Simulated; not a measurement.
# Se, PBE: a self-consistent calculation at fixed positions

Program: an electronic-structure code (development build), plane waves with its own PAW datasets. The system is an isolated atom, molecule or cluster in a periodic box.

## Input

Lengths are in Å, energies in eV and positions fractional. Keys for the starting density, mixing and convergence are left out.

```yaml
crystal:
  lattice:
    - [8.674097, 0.0, 0.0]
    - [0.0, 5.897815, 0.0]
    - [0.0, 0.0, 6.563605]
  atoms:
    - { symbol: Se, position: [0.656474, 0.889952, 0.313837] }
kpoints:
  mp_grid: { grid: [1, 1, 1], shift: [0.0, 0.0, 0.0] }
magnetization:
  spin_polarized: false
scf:
  occupations: { method: fermi_dirac }
  lower_state_search: "off"
hamiltonian:
  pseudopotentials: { kind: paw }
  xc: pbe
basis:
  ecutwfc: 420
```

## Result

- Free energy: -5465.8830 eV per cell, -5465.8830 eV per atom (its zero depends on the PAW datasets)
- Energy extrapolated to zero smearing: -5465.6923 eV per cell
- Valence electrons: 16
- k-points at the start of the run: 1
- Spin: not polarised

Electrons near each atom are the smooth valence density's integral over a sphere (radii in Å: Se 1.40). The spheres may overlap, only waves up to 11 Å⁻¹ are summed, and the values aren't ionic charges.

| Atom | Electrons |
|---|---|
| Se 1 | 14.47 |

Long-wave Fourier components of the smooth valence density, as its integral over the cell times exp(-iG·r), in electrons:

| h k l | d, Å | Re | Im |
|---|---|---|---|
| 1 0 0 | 8.674 | -8.37 | 12.6 |
| 0 0 1 | 6.564 | -5.66 | -13.3 |
| 0 1 0 | 5.898 | 10.9 | 9.06 |
| 1 0 1 | 5.234 | 13.5 | 2.55 |
| 1 0 -1 | 5.234 | -7.56 | -11.5 |
| 1 1 0 | 4.877 | -12.9 | 3.88 |
| 1 -1 0 | 4.877 | 1.40 | 13.4 |
| 0 1 1 | 4.387 | 3.73 | -12.5 |
| 0 1 -1 | 4.387 | -11.6 | 5.99 |
| 2 0 0 | 4.337 | -4.98 | -11.9 |
| 1 1 1 | 3.915 | 7.94 | 9.57 |
| 1 1 -1 | 3.915 | 1.36 | -12.4 |
| 1 -1 1 | 3.915 | 10.9 | -6.02 |
| 1 -1 -1 | 3.915 | -11.9 | -3.64 |

This state isn't known to be the ground state.
